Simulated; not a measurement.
# Co20Pd8Mg8, PBE: a self-consistent calculation at fixed positions

Program: an electronic-structure code (development build), plane waves with its own PAW datasets. The cell is a stack of two films. It was generated, and needn't be a real material.

## Input

Lengths are in Å, energies in eV and positions fractional. Keys for the starting density, mixing and convergence are left out.

```yaml
crystal:
  lattice:
    - [2.917431, -0.017473, 0.041438]
    - [-0.655696, -2.795388, -0.0171]
    - [0.942492, 0.183113, 66.68471]
  atoms:
    - { symbol: Co, position: [0.615346, 0.306874, 0.037875] }
    - { symbol: Co, position: [0.590698, 0.311992, 0.089245] }
    - { symbol: Co, position: [0.600851, 0.300611, 0.142252] }
    - { symbol: Co, position: [0.546433, 0.373643, 0.19389] }
    - { symbol: Co, position: [0.577774, 0.303432, 0.246557] }
    - { symbol: Co, position: [0.568188, 0.251912, 0.299322] }
    - { symbol: Co, position: [0.624804, 0.281535, 0.349735] }
    - { symbol: Co, position: [0.603429, 0.332659, 0.401365] }
    - { symbol: Co, position: [0.641127, 0.324267, 0.453746] }
    - { symbol: Co, position: [0.559241, 0.327129, 0.506262] }
    - { symbol: Co, position: [0.280084, 0.636494, 0.013943] }
    - { symbol: Co, position: [0.264164, 0.646645, 0.06428] }
    - { symbol: Co, position: [0.198206, 0.614375, 0.117331] }
    - { symbol: Co, position: [0.231243, 0.57343, 0.168419] }
    - { symbol: Co, position: [0.218919, 0.630861, 0.220952] }
    - { symbol: Co, position: [0.21496, 0.563868, 0.270716] }
    - { symbol: Co, position: [0.29336, 0.611663, 0.323349] }
    - { symbol: Co, position: [0.196728, 0.615201, 0.375157] }
    - { symbol: Co, position: [0.297774, 0.638433, 0.430022] }
    - { symbol: Co, position: [0.249106, 0.551834, 0.478568] }
    - { symbol: Pd, position: [0.356542, 0.190196, 0.539379] }
    - { symbol: Pd, position: [0.313951, 0.234705, 0.597755] }
    - { symbol: Pd, position: [0.323868, 0.176821, 0.657381] }
    - { symbol: Pd, position: [0.353331, 0.203479, 0.716388] }
    - { symbol: Pd, position: [0.363681, 0.260833, 0.773976] }
    - { symbol: Pd, position: [0.306904, 0.211505, 0.831186] }
    - { symbol: Pd, position: [0.315307, 0.178498, 0.891616] }
    - { symbol: Pd, position: [0.35373, 0.155617, 0.951207] }
    - { symbol: Mg, position: [0.859684, 0.763074, 0.566191] }
    - { symbol: Mg, position: [0.79312, 0.711236, 0.628863] }
    - { symbol: Mg, position: [0.882599, 0.713803, 0.68493] }
    - { symbol: Mg, position: [0.694494, 0.745654, 0.74496] }
    - { symbol: Mg, position: [0.857416, 0.709978, 0.804543] }
    - { symbol: Mg, position: [0.861806, 0.690494, 0.861316] }
    - { symbol: Mg, position: [0.796043, 0.72773, 0.922045] }
    - { symbol: Mg, position: [0.81129, 0.72574, 0.981995] }
kpoints:
  mp_grid: { grid: [6, 6, 1], shift: [0.0, 0.5, 0.5] }
magnetization:
  spin_polarized: false
scf:
  occupations: { method: fermi_dirac }
  lower_state_search: "off"
hamiltonian:
  pseudopotentials: { kind: paw }
  xc: pbe
basis:
  ecutwfc: 420
```

## Result

- Free energy: -173684.1617 eV per cell, -4824.5600 eV per atom (its zero depends on the PAW datasets)
- Energy extrapolated to zero smearing: -173682.8995 eV per cell
- Valence electrons: 564
- k-points at the start of the run: 18
- Spin: not polarised

Electrons near each atom are the smooth valence density's integral over a sphere (radii in Å: Co 1.39, Pd 1.40, Mg 1.40). The spheres may overlap, only waves up to 11 Å⁻¹ are summed, and the values aren't ionic charges.

| Atom | Electrons |
|---|---|
| Co 1 | 16.56 |
| Co 2 | 16.42 |
| Co 3 | 16.52 |
| Co 4 | 16.67 |
| Co 5 | 16.68 |
| Co 6 | 16.57 |
| Co 7 | 16.45 |
| Co 8 | 16.36 |
| Co 9 | 16.73 |
| Co 10 | 16.41 |
| Co 11 | 16.49 |
| Co 12 | 16.50 |
| Co 13 | 16.40 |
| Co 14 | 16.67 |
| Co 15 | 16.51 |
| Co 16 | 16.57 |
| Co 17 | 16.66 |
| Co 18 | 16.45 |
| Co 19 | 16.56 |
| Co 20 | 16.59 |
| Pd 21 | 17.34 |
| Pd 22 | 17.25 |
| Pd 23 | 17.41 |
| Pd 24 | 17.31 |
| Pd 25 | 17.33 |
| Pd 26 | 17.38 |
| Pd 27 | 17.29 |
| Pd 28 | 17.32 |
| Mg 29 | 9.25 |
| Mg 30 | 9.18 |
| Mg 31 | 9.22 |
| Mg 32 | 9.30 |
| Mg 33 | 9.28 |
| Mg 34 | 9.14 |
| Mg 35 | 9.17 |
| Mg 36 | 9.12 |

Long-wave Fourier components of the smooth valence density, as its integral over the cell times exp(-iG·r), in electrons:

| h k l | d, Å | Re | Im |
|---|---|---|---|
| 0 0 1 | 66.664 | -6.88 | -57.0 |
| 0 0 2 | 33.332 | -2.06 | -0.94 |
| 0 0 3 | 22.221 | -6.83 | -20.4 |
| 0 0 4 | 16.666 | 1.46 | -2.68 |
| 0 0 5 | 13.333 | -6.35 | -12.4 |
| 0 0 6 | 11.111 | 1.03 | -1.48 |
| 0 0 7 | 9.523 | -7.39 | -8.94 |
| 0 0 8 | 8.333 | -5.16 | -3.67 |
| 0 0 9 | 7.407 | -3.23 | -10.0 |
| 0 0 10 | 6.666 | -12.7 | -5.92 |
| 0 0 11 | 6.060 | -2.04 | -4.25 |
| 0 0 12 | 5.555 | -4.32 | -1.42 |
| 0 0 13 | 5.128 | -5.41 | -1.54 |
| 0 0 14 | 4.762 | -16.1 | -15.2 |

This state isn't known to be the ground state.
